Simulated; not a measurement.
# CdF3, revPBE0: a self-consistent calculation at fixed positions

Program: an electronic-structure code (development build), plane waves with its own PAW datasets. The cell is a known structure type with other elements put in, at an estimated volume. It was generated, and needn't be a real material.

## Input

Lengths are in Å, energies in eV and positions fractional. Keys for the starting density, mixing and convergence are left out.

```yaml
crystal:
  lattice:
    - [3.417753, 1.973244, 1.389502]
    - [-3.417753, 1.973244, 1.389502]
    - [0.0, -3.946479, 1.389502]
  atoms:
    - { symbol: Cd, position: [0.0, 0.0, 0.0] }
    - { symbol: F, position: [0.5085, 0.0069, 0.5085] }
    - { symbol: F, position: [0.5085, 0.5085, 0.0069] }
    - { symbol: F, position: [0.0069, 0.5085, 0.5085] }
kpoints:
  mp_grid: { grid: [3, 3, 3], shift: [0, 0, 0] }
magnetization:
  spin_polarized: false
scf:
  occupations: { method: fermi_dirac }
hamiltonian:
  pseudopotentials: { kind: paw }
  xc: revpbe0
basis:
  ecutwfc: 420
```

## Result

The hybrid ran on the mesh above. Its free energy and density were then corrected to a 5×5×5 mesh, by adding the change that a revPBE run showed between the two meshes.

- Free energy: -10685.3446 eV per cell, -2671.3362 eV per atom (its zero depends on the PAW datasets)
- Valence electrons: 41
- k-points at the start of the run: 6
- Spin: not polarised

Electrons near each atom are the smooth valence density's integral over a sphere (radii in Å: Cd 1.40, F 0.96). The spheres may overlap, only waves up to 11 Å⁻¹ are summed, and the values aren't ionic charges.

| Atom | Electrons |
|---|---|
| Cd 1 | 18.24 |
| F 2 | 6.57 |
| F 3 | 6.57 |
| F 4 | 6.57 |

Long-wave Fourier components of the smooth valence density, as its integral over the cell times exp(-iG·r), in electrons:

| h k l | d, Å | Re | Im |
|---|---|---|---|
| 0 1 -1 | 3.418 | 8.61 | 0.00 |
| 1 0 -1 | 3.418 | 8.61 | 0.00 |
| 1 -1 0 | 3.418 | 8.61 | 0.00 |
| 0 0 1 | 3.408 | 8.60 | 0.37 |
| 0 1 0 | 3.408 | 8.60 | 0.37 |
| 1 0 0 | 3.408 | 8.60 | 0.37 |
| 1 -1 1 | 2.413 | 25.6 | -0.71 |
| 1 -1 -1 | 2.413 | 25.6 | 0.71 |
| 1 1 -1 | 2.413 | 25.6 | -0.71 |
| 2 -1 -1 | 1.973 | 5.36 | 0.16 |
| 1 1 -2 | 1.973 | 5.36 | -0.16 |
| 1 -2 1 | 1.973 | 5.36 | -0.16 |
| 0 1 -2 | 1.971 | 5.35 | -0.09 |
| 1 0 -2 | 1.971 | 5.35 | -0.09 |

This state isn't known to be the ground state.
